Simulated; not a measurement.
# Re2B4, PBEsol: a self-consistent calculation at fixed positions

Program: an electronic-structure code (development build), plane waves with its own PAW datasets. The cell is strained, with displaced atoms. It was generated, and needn't be a real material.

## Input

Lengths are in Å, energies in eV and positions fractional. Keys for the starting density, mixing and convergence are left out.

```yaml
crystal:
  lattice:
    - [1.47197, 2.58759, 0.003188]
    - [-1.487583, 2.596605, -0.01037]
    - [0.034961, -0.010692, 7.672359]
  atoms:
    - { symbol: Re, position: [0.392158, 0.263024, 0.22744] }
    - { symbol: Re, position: [0.677842, 0.733041, 0.770199] }
    - { symbol: B, position: [0.252162, 0.39689, 0.558272] }
    - { symbol: B, position: [0.623918, 0.668793, 0.027849] }
    - { symbol: B, position: [0.297105, 0.355402, 0.958602] }
    - { symbol: B, position: [0.741815, 0.590362, 0.466358] }
kpoints:
  mp_grid: { grid: [7, 7, 3], shift: [0.5, 0.5, 0.5] }
magnetization:
  spin_polarized: false
scf:
  occupations: { method: fermi_dirac }
  lower_state_search: "off"
hamiltonian:
  pseudopotentials: { kind: paw }
  xc: pbesol
basis:
  ecutwfc: 420
```

## Result

- Free energy: -22084.7547 eV per cell, -3680.7925 eV per atom (its zero depends on the PAW datasets)
- Energy extrapolated to zero smearing: -22084.7306 eV per cell
- Valence electrons: 42
- k-points at the start of the run: 74
- Spin: not polarised

Electrons near each atom are the smooth valence density's integral over a sphere (radii in Å: Re 1.40, B 1.15). The spheres may overlap, only waves up to 11 Å⁻¹ are summed, and the values aren't ionic charges.

| Atom | Electrons |
|---|---|
| Re 1 | 13.85 |
| Re 2 | 14.16 |
| B 3 | 3.28 |
| B 4 | 3.64 |
| B 5 | 3.64 |
| B 6 | 3.15 |

Long-wave Fourier components of the smooth valence density, as its integral over the cell times exp(-iG·r), in electrons:

| h k l | d, Å | Re | Im |
|---|---|---|---|
| 0 0 1 | 7.672 | 3.75 | 0.64 |
| 0 0 2 | 3.836 | -13.2 | -0.50 |
| 1 1 0 | 2.592 | -11.8 | 1.81 |
| 0 1 0 | 2.577 | -4.21 | 0.03 |
| 1 0 0 | 2.563 | -9.27 | 1.56 |
| 0 0 3 | 2.557 | -5.03 | 0.42 |
| 1 1 -1 | 2.458 | -8.84 | 2.33 |
| 1 1 1 | 2.454 | 6.78 | -1.82 |
| 0 1 -1 | 2.450 | 12.2 | 0.40 |
| 1 0 1 | 2.436 | -10.8 | 2.09 |
| 0 1 1 | 2.436 | -11.5 | -0.31 |
| 1 0 -1 | 2.427 | 6.57 | -2.25 |
| 1 1 -2 | 2.150 | 3.87 | -1.38 |
| 0 1 -2 | 2.148 | 2.01 | 0.05 |

This state isn't known to be the ground state.
